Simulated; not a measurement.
# La4Sb4, r2SCAN: a self-consistent calculation at fixed positions

Program: an electronic-structure code (development build), plane waves with its own PAW datasets. The cell is a known structure type with other elements put in, at an estimated volume. It was generated, and needn't be a real material.

## Input

Lengths are in Å, energies in eV and positions fractional. Keys for the starting density, mixing and convergence are left out.

```yaml
crystal:
  lattice:
    - [9.114192, 0.0, 0.0]
    - [0.0, 4.339573, 0.0]
    - [0.0, 0.0, 6.547427]
  atoms:
    - { symbol: La, position: [0.1801, 0.25, 0.1136] }
    - { symbol: La, position: [0.3199, 0.75, 0.6136] }
    - { symbol: La, position: [0.6801, 0.25, 0.3864] }
    - { symbol: La, position: [0.8199, 0.75, 0.8864] }
    - { symbol: Sb, position: [0.0303, 0.25, 0.6087] }
    - { symbol: Sb, position: [0.4697, 0.75, 0.1087] }
    - { symbol: Sb, position: [0.5303, 0.25, 0.8913] }
    - { symbol: Sb, position: [0.9697, 0.75, 0.3913] }
kpoints:
  mp_grid: { grid: [2, 4, 3], shift: [0.0, 0.0, 0.5] }
magnetization:
  spin_polarized: false
scf:
  occupations: { method: fermi_dirac }
  lower_state_search: "off"
hamiltonian:
  pseudopotentials: { kind: paw }
  xc: r2scan
basis:
  ecutwfc: 500
```

## Result

- Free energy: -51061.2936 eV per cell, -6382.6617 eV per atom (its zero depends on the PAW datasets)
- Energy extrapolated to zero smearing: -51061.1864 eV per cell
- Valence electrons: 104
- k-points at the start of the run: 12
- Spin: not polarised

Electrons near each atom are the smooth valence density's integral over a sphere (radii in Å: La 1.40, Sb 1.40). The spheres may overlap, only waves up to 11 Å⁻¹ are summed, and the values aren't ionic charges.

| Atom | Electrons |
|---|---|
| La 1 | 8.16 |
| La 2 | 8.16 |
| La 3 | 8.16 |
| La 4 | 8.16 |
| Sb 5 | 13.33 |
| Sb 6 | 13.33 |
| Sb 7 | 13.33 |
| Sb 8 | 13.33 |

Long-wave Fourier components of the smooth valence density, as its integral over the cell times exp(-iG·r), in electrons:

| h k l | d, Å | Re | Im |
|---|---|---|---|
| 1 0 1 | 5.318 | -27.8 | 0.00 |
| 1 0 -1 | 5.318 | -27.8 | 0.00 |
| 2 0 0 | 4.557 | 25.9 | 0.00 |
| 2 0 1 | 3.740 | -0.96 | 0.00 |
| 2 0 -1 | 3.740 | 0.96 | 0.00 |
| 0 1 1 | 3.617 | 12.1 | 0.00 |
| 0 1 -1 | 3.617 | -12.1 | 0.00 |
| 1 1 1 | 3.362 | -6.98 | 0.00 |
| 1 1 -1 | 3.362 | -6.98 | 0.00 |
| 1 -1 1 | 3.362 | 6.98 | 0.00 |
| 1 -1 -1 | 3.362 | 6.98 | 0.00 |
| 0 0 2 | 3.274 | 10.1 | 0.00 |
| 2 1 0 | 3.143 | -26.6 | 0.00 |
| 2 -1 0 | 3.143 | 26.6 | 0.00 |

This state isn't known to be the ground state.
